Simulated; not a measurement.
# YbNb4S8, PBE: a self-consistent calculation at fixed positions

Program: an electronic-structure code (development build), plane waves with its own PAW datasets. The cell is a known structure type with other elements put in, then strained and with its atoms displaced. It was generated, and needn't be a real material.

## Input

Lengths are in Å, energies in eV and positions fractional. Keys for the starting density, mixing and convergence are left out.

```yaml
crystal:
  lattice:
    - [-0.052096, 5.094985, 5.139417]
    - [5.133239, 0.023853, 5.063469]
    - [5.078616, 4.964414, 0.078475]
  atoms:
    - { symbol: Yb, position: [0.002068, 0.001442, 0.996854] }
    - { symbol: Nb, position: [0.598853, 0.611762, 0.60043] }
    - { symbol: Nb, position: [0.176935, 0.612179, 0.60523] }
    - { symbol: Nb, position: [0.606005, 0.599593, 0.187191] }
    - { symbol: Nb, position: [0.608218, 0.180532, 0.603768] }
    - { symbol: S, position: [0.364934, 0.375754, 0.362169] }
    - { symbol: S, position: [0.895934, 0.367793, 0.364473] }
    - { symbol: S, position: [0.37044, 0.372133, 0.895412] }
    - { symbol: S, position: [0.366859, 0.896191, 0.368527] }
    - { symbol: S, position: [0.864922, 0.872519, 0.871766] }
    - { symbol: S, position: [0.395334, 0.86133, 0.876552] }
    - { symbol: S, position: [0.870835, 0.864018, 0.402022] }
    - { symbol: S, position: [0.87416, 0.393365, 0.866619] }
kpoints:
  mp_grid: { grid: [3, 3, 3], shift: [0.0, 0.5, 0.0] }
magnetization:
  spin_polarized: false
scf:
  occupations: { method: fermi_dirac }
  lower_state_search: "off"
hamiltonian:
  pseudopotentials: { kind: paw }
  xc: pbe
basis:
  ecutwfc: 420
```

## Result

- Free energy: -39233.9250 eV per cell, -3017.9942 eV per atom (its zero depends on the PAW datasets)
- Energy extrapolated to zero smearing: -39233.7602 eV per cell
- Valence electrons: 124
- k-points at the start of the run: 14
- Spin: not polarised

Electrons near each atom are the smooth valence density's integral over a sphere (radii in Å: Yb 1.40, Nb 1.40, S 1.32). The spheres may overlap, only waves up to 11 Å⁻¹ are summed, and the values aren't ionic charges.

| Atom | Electrons |
|---|---|
| Yb 1 | 22.71 |
| Nb 2 | 11.39 |
| Nb 3 | 11.34 |
| Nb 4 | 11.42 |
| Nb 5 | 11.31 |
| S 6 | 5.46 |
| S 7 | 5.47 |
| S 8 | 5.47 |
| S 9 | 5.51 |
| S 10 | 5.54 |
| S 11 | 5.52 |
| S 12 | 5.54 |
| S 13 | 5.54 |

Long-wave Fourier components of the smooth valence density, as its integral over the cell times exp(-iG·r), in electrons:

| h k l | d, Å | Re | Im |
|---|---|---|---|
| 1 0 0 | 5.955 | 0.78 | 9.56 |
| 1 1 1 | 5.874 | 0.17 | -10.0 |
| 0 1 0 | 5.835 | 0.52 | 10.5 |
| 0 0 1 | 5.752 | 0.26 | 9.55 |
| 0 1 1 | 5.131 | 26.6 | 0.28 |
| 1 1 0 | 5.060 | 28.0 | -0.40 |
| 1 0 1 | 5.015 | 27.0 | 0.40 |
| 1 -1 0 | 3.625 | 19.8 | 0.50 |
| 2 1 1 | 3.618 | 20.4 | -1.72 |
| 1 2 1 | 3.605 | 20.0 | -0.04 |
| 1 0 -1 | 3.601 | 20.1 | -1.34 |
| 1 1 2 | 3.549 | 20.5 | 0.47 |
| 0 1 -1 | 3.509 | 20.2 | -2.09 |
| 1 -1 -1 | 3.110 | 24.4 | 9.68 |

This state isn't known to be the ground state.
